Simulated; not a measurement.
# Ba8O8, PBE +U: a self-consistent calculation at fixed positions

Program: an electronic-structure code (development build), plane waves with its own PAW datasets. The cell is a crystal's, with a point defect. It was generated, and needn't be a real material.

## Input

Lengths are in Å, energies in eV and positions fractional. Keys for the starting density, mixing and convergence are left out.

```yaml
crystal:
  lattice:
    - [0.0, 5.54018467, 5.54018467]
    - [5.54018467, 0.0, 5.54018467]
    - [5.54018467, 5.54018467, 0.0]
  atoms:
    - { symbol: Ba, position: [0.0, 0.0, 0.0] }
    - { symbol: Ba, position: [0.00730627, 0.00730627, 0.49269373] }
    - { symbol: Ba, position: [0.00730627, 0.49269373, 0.00730627] }
    - { symbol: Ba, position: [0.00730627, 0.49269373, 0.49269373] }
    - { symbol: Ba, position: [0.49269373, 0.00730627, 0.00730627] }
    - { symbol: Ba, position: [0.49269373, 0.00730627, 0.49269373] }
    - { symbol: Ba, position: [0.49269373, 0.49269373, 0.00730627] }
    - { symbol: Ba, position: [0.5, 0.5, 0.5] }
    - { symbol: O, position: [0.25, 0.25, 0.25] }
    - { symbol: O, position: [0.25, 0.25, 0.75] }
    - { symbol: O, position: [0.25, 0.75, 0.25] }
    - { symbol: O, position: [0.25, 0.75, 0.75] }
    - { symbol: O, position: [0.75, 0.25, 0.25] }
    - { symbol: O, position: [0.75, 0.25, 0.75] }
    - { symbol: O, position: [0.75, 0.75, 0.25] }
    - { symbol: O, position: [0.75, 0.75, 0.75], spin: 1.0 }
kpoints:
  mp_grid: { grid: [3, 3, 3], shift: [0.0, 0.0, 0.0] }
magnetization:
  spin_polarized: true
scf:
  occupations: { method: gaussian, width: 0.0238 }
hamiltonian:
  pseudopotentials: { kind: paw }
  xc: pbe
  hubbard:
    projectors: all-electron-ortho-atomic
    sites: [{ species: O, l: p, u_eff: 7.61 }]
basis:
  ecutwfc: 420
total_charge: 1
```

## Result

- Free energy: -52150.4588 eV per cell, -3259.4037 eV per atom (its zero depends on the PAW datasets)
- Energy extrapolated to zero smearing: -52150.4588 eV per cell
- Valence electrons: 127
- k-points at the start of the run: 14 (the crystal's symmetry wasn't imposed)
- Spin: collinear
- Total spin moment of the cell: about 1.0 μB

Electrons near each atom are the smooth valence density's integral over a sphere (radii in Å: Ba 1.40, O 0.95). The spheres may overlap, only waves up to 11 Å⁻¹ are summed, and the values aren't ionic charges. The spin moments are the program's own, from other spheres that don't overlap.

| Atom | Electrons | Spin moment, μB |
|---|---|---|
| Ba 1 | 7.37 | 0.00 |
| Ba 2 | 7.37 | 0.01 |
| Ba 3 | 7.37 | 0.00 |
| Ba 4 | 7.37 | 0.01 |
| Ba 5 | 7.37 | 0.01 |
| Ba 6 | 7.37 | 0.00 |
| Ba 7 | 7.37 | 0.01 |
| Ba 8 | 7.37 | 0.00 |
| O 9 | 5.72 | 0.01 |
| O 10 | 5.68 | 0.00 |
| O 11 | 5.68 | 0.00 |
| O 12 | 5.68 | 0.00 |
| O 13 | 5.68 | 0.00 |
| O 14 | 5.68 | 0.00 |
| O 15 | 5.68 | 0.00 |
| O 16 | 5.45 | 0.92 |

Long-wave Fourier components of the smooth valence density, as its integral over the cell times exp(-iG·r), in electrons:

| h k l | d, Å | Re | Im |
|---|---|---|---|
| 0 0 1 | 6.397 | 0.00 | -2.31 |
| 0 1 0 | 6.397 | 0.00 | -2.35 |
| 1 0 0 | 6.397 | 0.00 | -2.31 |
| 1 1 1 | 6.397 | 0.00 | 2.35 |
| 0 1 1 | 5.540 | 0.40 | 0.00 |
| 1 0 1 | 5.540 | 0.47 | 0.00 |
| 1 1 0 | 5.540 | 0.40 | 0.00 |
| 0 1 -1 | 3.917 | -0.27 | 0.00 |
| 1 0 -1 | 3.917 | -0.10 | 0.00 |
| 1 1 2 | 3.917 | -0.27 | 0.00 |
| 1 2 1 | 3.917 | -0.31 | 0.00 |
| 1 -1 0 | 3.917 | -0.27 | 0.00 |
| 2 1 1 | 3.917 | -0.27 | 0.00 |
| 1 1 -1 | 3.341 | 0.00 | 0.19 |

This state isn't known to be the ground state.
